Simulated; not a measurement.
# YBaOs2O5, PBE: a self-consistent calculation at fixed positions

Program: an electronic-structure code (development build), plane waves with its own PAW datasets. The cell is a known structure type with other elements put in, at an estimated volume. It was generated, and needn't be a real material.

## Input

Lengths are in Å, energies in eV and positions fractional. Keys for the starting density, mixing and convergence are left out.

```yaml
crystal:
  lattice:
    - [3.937044, 0.0, 0.0]
    - [0.0, 3.917165, 0.0]
    - [0.0, 0.0, 7.5724]
  atoms:
    - { symbol: "Y", position: [0.0, 0.0, 0.5] }
    - { symbol: Ba, position: [0.0, 0.0, 0.0] }
    - { symbol: Os, position: [0.5, 0.5, 0.26399] }
    - { symbol: Os, position: [0.5, 0.5, 0.73601] }
    - { symbol: O, position: [0.5, 0.5, 0.0] }
    - { symbol: O, position: [0.5, 0.0, 0.3137] }
    - { symbol: O, position: [0.5, 0.0, 0.6863] }
    - { symbol: O, position: [0.0, 0.5, 0.3127] }
    - { symbol: O, position: [0.0, 0.5, 0.6873] }
kpoints:
  mp_grid: { grid: [5, 5, 3], shift: [0.0, 0.5, 0.5] }
magnetization:
  spin_polarized: false
scf:
  occupations: { method: fermi_dirac, width: 0.0683 }
  lower_state_search: "off"
hamiltonian:
  pseudopotentials: { kind: paw }
  xc: pbe
basis:
  ecutwfc: 420
```

## Result

- Free energy: -35405.3486 eV per cell, -3933.9276 eV per atom (its zero depends on the PAW datasets)
- Energy extrapolated to zero smearing: -35405.2898 eV per cell
- Valence electrons: 83
- k-points at the start of the run: 18
- Spin: not polarised

Electrons near each atom are the smooth valence density's integral over a sphere (radii in Å: Y 1.40, Ba 1.40, Os 1.40, O 0.95). The spheres may overlap, only waves up to 11 Å⁻¹ are summed, and the values aren't ionic charges.

| Atom | Electrons |
|---|---|
| Y 1 | 8.91 |
| Ba 2 | 7.43 |
| Os 3 | 15.38 |
| Os 4 | 15.38 |
| O 5 | 5.74 |
| O 6 | 5.78 |
| O 7 | 5.78 |
| O 8 | 5.78 |
| O 9 | 5.78 |

Long-wave Fourier components of the smooth valence density, as its integral over the cell times exp(-iG·r), in electrons:

| h k l | d, Å | Re | Im |
|---|---|---|---|
| 0 0 1 | 7.572 | -7.00 | 0.00 |
| 1 0 0 | 3.937 | -15.8 | 0.00 |
| 0 1 0 | 3.917 | -15.7 | 0.00 |
| 0 0 2 | 3.786 | -19.0 | 0.00 |
| 1 0 1 | 3.493 | -4.68 | 0.00 |
| 1 0 -1 | 3.493 | -4.68 | 0.00 |
| 0 1 1 | 3.479 | -4.79 | 0.00 |
| 0 1 -1 | 3.479 | -4.79 | 0.00 |
| 1 1 0 | 2.777 | 11.7 | 0.00 |
| 1 -1 0 | 2.777 | 11.7 | 0.00 |
| 1 0 2 | 2.729 | 19.3 | 0.00 |
| 1 0 -2 | 2.729 | 19.3 | 0.00 |
| 0 1 2 | 2.722 | 19.4 | 0.00 |
| 0 1 -2 | 2.722 | 19.4 | 0.00 |

This state isn't known to be the ground state.
